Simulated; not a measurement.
# Sr3Te3, PBE: a self-consistent calculation at fixed positions

Program: an electronic-structure code (development build), plane waves with its own PAW datasets. The cell is a slab in vacuum. It was generated, and needn't be a real material.

## Input

Lengths are in Å, energies in eV and positions fractional. Keys for the starting density, mixing and convergence are left out.

```yaml
crystal:
  lattice:
    - [4.192509, 0.0, 0.0]
    - [2.097574, 4.14605, 0.0]
    - [0.0, 0.0, 26.35075924]
  atoms:
    - { symbol: Sr, position: [0.191379, 0.017724, 0.32257135] }
    - { symbol: Sr, position: [0.436573, 0.384192, 0.45002393] }
    - { symbol: Sr, position: [0.793759, 0.670637, 0.60259554] }
    - { symbol: Te, position: [0.769497, 0.791129, 0.3951016] }
    - { symbol: Te, position: [0.068545, 0.045104, 0.53834803] }
    - { symbol: Te, position: [0.472359, 0.317503, 0.67742865] }
kpoints:
  mp_grid: { grid: [5, 4, 1], shift: [0.5, 0.0, 0.0] }
magnetization:
  spin_polarized: false
scf:
  occupations: { method: fermi_dirac }
  lower_state_search: "off"
hamiltonian:
  pseudopotentials: { kind: paw }
  xc: pbe
efield:
  axis: 3
  dipole_correction: true
basis:
  ecutwfc: 420
```

## Result

- Free energy: -31577.7942 eV per cell, -5262.9657 eV per atom (its zero depends on the PAW datasets)
- Energy extrapolated to zero smearing: -31577.7096 eV per cell
- Valence electrons: 78
- k-points at the start of the run: 11
- Spin: not polarised

Electrons near each atom are the smooth valence density's integral over a sphere (radii in Å: Sr 1.40, Te 1.40). The spheres may overlap, only waves up to 11 Å⁻¹ are summed, and the values aren't ionic charges.

| Atom | Electrons |
|---|---|
| Sr 1 | 8.06 |
| Sr 2 | 8.13 |
| Sr 3 | 8.11 |
| Te 4 | 14.41 |
| Te 5 | 14.24 |
| Te 6 | 14.01 |

Long-wave Fourier components of the smooth valence density, as its integral over the cell times exp(-iG·r), in electrons:

| h k l | d, Å | Re | Im |
|---|---|---|---|
| 0 0 1 | 26.351 | -56.5 | 2.40 |
| 0 0 2 | 13.175 | 12.6 | -0.52 |
| 0 0 3 | 8.784 | 15.8 | -3.96 |
| 0 0 4 | 6.588 | -14.2 | 4.39 |
| 0 0 5 | 5.270 | 0.18 | 2.78 |
| 0 0 6 | 4.392 | 3.44 | -12.8 |
| 0 1 0 | 4.146 | 8.12 | -1.88 |
| 0 1 1 | 4.096 | 4.97 | -10.5 |
| 0 1 -1 | 4.096 | -19.5 | 8.00 |
| 0 1 2 | 3.955 | -7.22 | 11.3 |
| 0 1 -2 | 3.955 | 18.2 | -1.41 |
| 0 0 7 | 3.764 | 5.90 | 17.2 |
| 0 1 3 | 3.749 | -1.93 | 7.53 |
| 0 1 -3 | 3.749 | -6.61 | -7.10 |

This state isn't known to be the ground state.
